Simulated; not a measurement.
# B2Os3Ce, PBE: a self-consistent calculation at fixed positions

Program: an electronic-structure code (development build), plane waves with its own PAW datasets. The cell is a known structure type with other elements put in, then strained and with its atoms displaced. It was generated, and needn't be a real material.

## Input

Lengths are in Å, energies in eV and positions fractional. Keys for the starting density, mixing and convergence are left out.

```yaml
crystal:
  lattice:
    - [2.876034, 4.979928, -0.007017]
    - [-2.874264, 4.978906, -0.014616]
    - [0.004194, -0.006893, 3.198327]
  atoms:
    - { symbol: B, position: [0.322701, 0.350233, 0.046854] }
    - { symbol: B, position: [0.653828, 0.674587, 0.017395] }
    - { symbol: Os, position: [0.517038, 0.488719, 0.531857] }
    - { symbol: Os, position: [0.514611, 0.019669, 0.528581] }
    - { symbol: Os, position: [0.998085, 0.4856, 0.438194] }
    - { symbol: Ce, position: [0.994124, 0.027034, 0.035724] }
kpoints:
  mp_grid: { grid: [4, 4, 6], shift: [0.5, 0.0, 0.5] }
magnetization:
  spin_polarized: false
scf:
  occupations: { method: fermi_dirac }
  lower_state_search: "off"
hamiltonian:
  pseudopotentials: { kind: paw }
  xc: pbe
basis:
  ecutwfc: 420
```

## Result

- Free energy: -41042.0096 eV per cell, -6840.3349 eV per atom (its zero depends on the PAW datasets)
- Energy extrapolated to zero smearing: -41041.9163 eV per cell
- Valence electrons: 66
- k-points at the start of the run: 48
- Spin: not polarised

Electrons near each atom are the smooth valence density's integral over a sphere (radii in Å: B 1.15, Os 1.40, Ce 1.40). The spheres may overlap, only waves up to 11 Å⁻¹ are summed, and the values aren't ionic charges.

| Atom | Electrons |
|---|---|
| B 1 | 3.07 |
| B 2 | 2.94 |
| Os 3 | 14.92 |
| Os 4 | 14.84 |
| Os 5 | 14.97 |
| Ce 6 | 9.38 |

Long-wave Fourier components of the smooth valence density, as the integral over the cell of the density times exp(-iG·r), in electrons:

| h k l | d, Å | Re | Im |
|---|---|---|---|
| 1 0 0 | 4.981 | -6.79 | 2.86 |
| 1 1 0 | 4.979 | -6.47 | -0.12 |
| 0 1 0 | 4.979 | -7.13 | -4.91 |
| 0 0 1 | 3.198 | -20.0 | -1.83 |
| 2 1 0 | 2.875 | -2.43 | -2.56 |
| 1 -1 0 | 2.875 | -2.39 | 0.17 |
| 1 2 0 | 2.874 | -1.99 | 2.79 |
| 0 1 -1 | 2.696 | 10.1 | -0.62 |
| 1 1 -1 | 2.696 | 10.2 | -3.84 |
| 1 0 1 | 2.691 | 10.3 | -8.30 |
| 1 0 -1 | 2.691 | 11.2 | 5.15 |
| 1 1 1 | 2.686 | 9.21 | 1.53 |
| 0 1 1 | 2.686 | 9.42 | 4.09 |
| 2 0 0 | 2.490 | 23.4 | -2.56 |

This state isn't known to be the ground state. Spin polarisation was switched off, and a magnetic state may lie much lower.
